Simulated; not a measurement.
# Li2SnCu, PBE: a self-consistent calculation at fixed positions

Program: an electronic-structure code (development build), plane waves with its own PAW datasets. The cell is strained, with displaced atoms. It was generated, and needn't be a real material.

## Input

Lengths are in Å, energies in eV and positions fractional. Keys for the starting density, mixing and convergence are left out.

```yaml
crystal:
  lattice:
    - [0.03167, 3.363339, 3.150403]
    - [3.051426, 0.108661, 3.073411]
    - [3.113099, 3.348021, 0.046988]
  atoms:
    - { symbol: Li, position: [0.58877, 0.451359, 0.501892] }
    - { symbol: Sn, position: [0.076969, 0.077971, 0.870082] }
    - { symbol: Cu, position: [0.752904, 0.779337, 0.660135] }
    - { symbol: Li, position: [0.237608, 0.282635, 0.16324] }
kpoints:
  mp_grid: { grid: [5, 5, 5], shift: [0.0, 0.0, 0.0] }
magnetization:
  spin_polarized: false
scf:
  occupations: { method: fermi_dirac }
  lower_state_search: "off"
hamiltonian:
  pseudopotentials: { kind: paw }
  xc: pbe
basis:
  ecutwfc: 420
```

## Result

- Free energy: -13059.3197 eV per cell, -3264.8299 eV per atom (its zero depends on the PAW datasets)
- Energy extrapolated to zero smearing: -13059.3035 eV per cell
- Valence electrons: 39
- k-points at the start of the run: 63
- Spin: not polarised

Electrons near each atom are the smooth valence density's integral over a sphere (radii in Å: Li 1.40, Sn 1.40, Cu 1.40). The spheres may overlap, only waves up to 11 Å⁻¹ are summed, and the values aren't ionic charges.

| Atom | Electrons |
|---|---|
| Li 1 | 2.93 |
| Sn 2 | 12.44 |
| Cu 3 | 18.56 |
| Li 4 | 2.94 |

Long-wave Fourier components of the smooth valence density, as the integral over the cell of the density times exp(-iG·r), in electrons:

| h k l | d, Å | Re | Im |
|---|---|---|---|
| 1 1 1 | 3.701 | 12.2 | -13.8 |
| 1 0 0 | 3.656 | 7.11 | 10.4 |
| 0 0 1 | 3.634 | -2.94 | 18.5 |
| 0 1 0 | 3.541 | 8.70 | 8.31 |
| 1 0 1 | 3.298 | -4.56 | -7.25 |
| 1 1 0 | 3.087 | -9.79 | -4.20 |
| 0 1 1 | 3.065 | -5.75 | -2.88 |
| 2 1 1 | 2.299 | 19.2 | 0.17 |
| 1 1 2 | 2.279 | 14.7 | 14.5 |
| 1 -1 0 | 2.213 | 20.4 | 1.32 |
| 0 1 -1 | 2.211 | 13.1 | -14.6 |
| 1 0 -1 | 2.187 | 14.4 | -13.8 |
| 1 2 1 | 2.164 | 19.4 | -0.94 |
| 2 1 2 | 2.000 | -3.60 | 8.18 |

This state isn't known to be the ground state.
